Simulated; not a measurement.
# Zn2SrSb2, a composed functional: a self-consistent calculation at fixed positions

Program: an electronic-structure code (development build), plane waves with its own PAW datasets. The cell is disordered. It was generated, and needn't be a real material.

## Input

Lengths are in Å, energies in eV and positions fractional. Keys for the starting density, mixing and convergence are left out.

```yaml
crystal:
  lattice:
    - [4.303224, 3.918343, -0.117236]
    - [-1.724166, 4.343315, 0.412489]
    - [0.942338, -0.05748, 5.611316]
  atoms:
    - { symbol: Zn, position: [0.172248, 0.89534, 0.439385] }
    - { symbol: Zn, position: [0.045112, 0.392281, 0.746467] }
    - { symbol: Sr, position: [0.458903, 0.717884, 0.913031] }
    - { symbol: Sb, position: [0.603701, 0.146988, 0.305927] }
    - { symbol: Sb, position: [0.950927, 0.496615, 0.252267] }
kpoints:
  mp_grid: { grid: [4, 4, 3], shift: [0.0, 0.0, 0.0] }
magnetization:
  spin_polarized: false
scf:
  occupations: { method: fermi_dirac }
  lower_state_search: "off"
hamiltonian:
  pseudopotentials: { kind: paw }
  xc: { exchange: rpw86, correlation: lyp }
basis:
  ecutwfc: 420
```

## Result

- Free energy: -23340.9991 eV per cell, -4668.1998 eV per atom (its zero depends on the PAW datasets)
- Energy extrapolated to zero smearing: -23340.9437 eV per cell
- Valence electrons: 64
- k-points at the start of the run: 26
- Spin: not polarised

Electrons near each atom are the smooth valence density's integral over a sphere (radii in Å: Zn 1.40, Sr 1.40, Sb 1.40). The spheres may overlap, only waves up to 11 Å⁻¹ are summed, and the values aren't ionic charges.

| Atom | Electrons |
|---|---|
| Zn 1 | 11.16 |
| Zn 2 | 11.10 |
| Sr 3 | 8.01 |
| Sb 4 | 13.11 |
| Sb 5 | 13.10 |

Long-wave Fourier components of the smooth valence density, as its integral over the cell times exp(-iG·r), in electrons:

| h k l | d, Å | Re | Im |
|---|---|---|---|
| 0 0 1 | 5.663 | -8.23 | -13.9 |
| 1 0 0 | 5.428 | 9.87 | -2.88 |
| 0 1 0 | 4.394 | -5.63 | -3.14 |
| 1 1 0 | 4.211 | -7.81 | -5.87 |
| 1 0 1 | 4.122 | 3.31 | 6.79 |
| 1 0 -1 | 3.743 | -15.8 | 1.90 |
| 0 1 -1 | 3.503 | -6.81 | 8.17 |
| 1 1 1 | 3.475 | 5.34 | -4.77 |
| 0 1 1 | 3.441 | -11.9 | -3.79 |
| 1 1 -1 | 3.290 | -15.6 | -2.71 |
| 1 -1 0 | 2.948 | -23.4 | -1.80 |
| 0 0 2 | 2.832 | -15.0 | 14.6 |
| 2 1 0 | 2.786 | -22.1 | -17.4 |
| 2 0 0 | 2.714 | 14.6 | -12.0 |

This state isn't known to be the ground state.
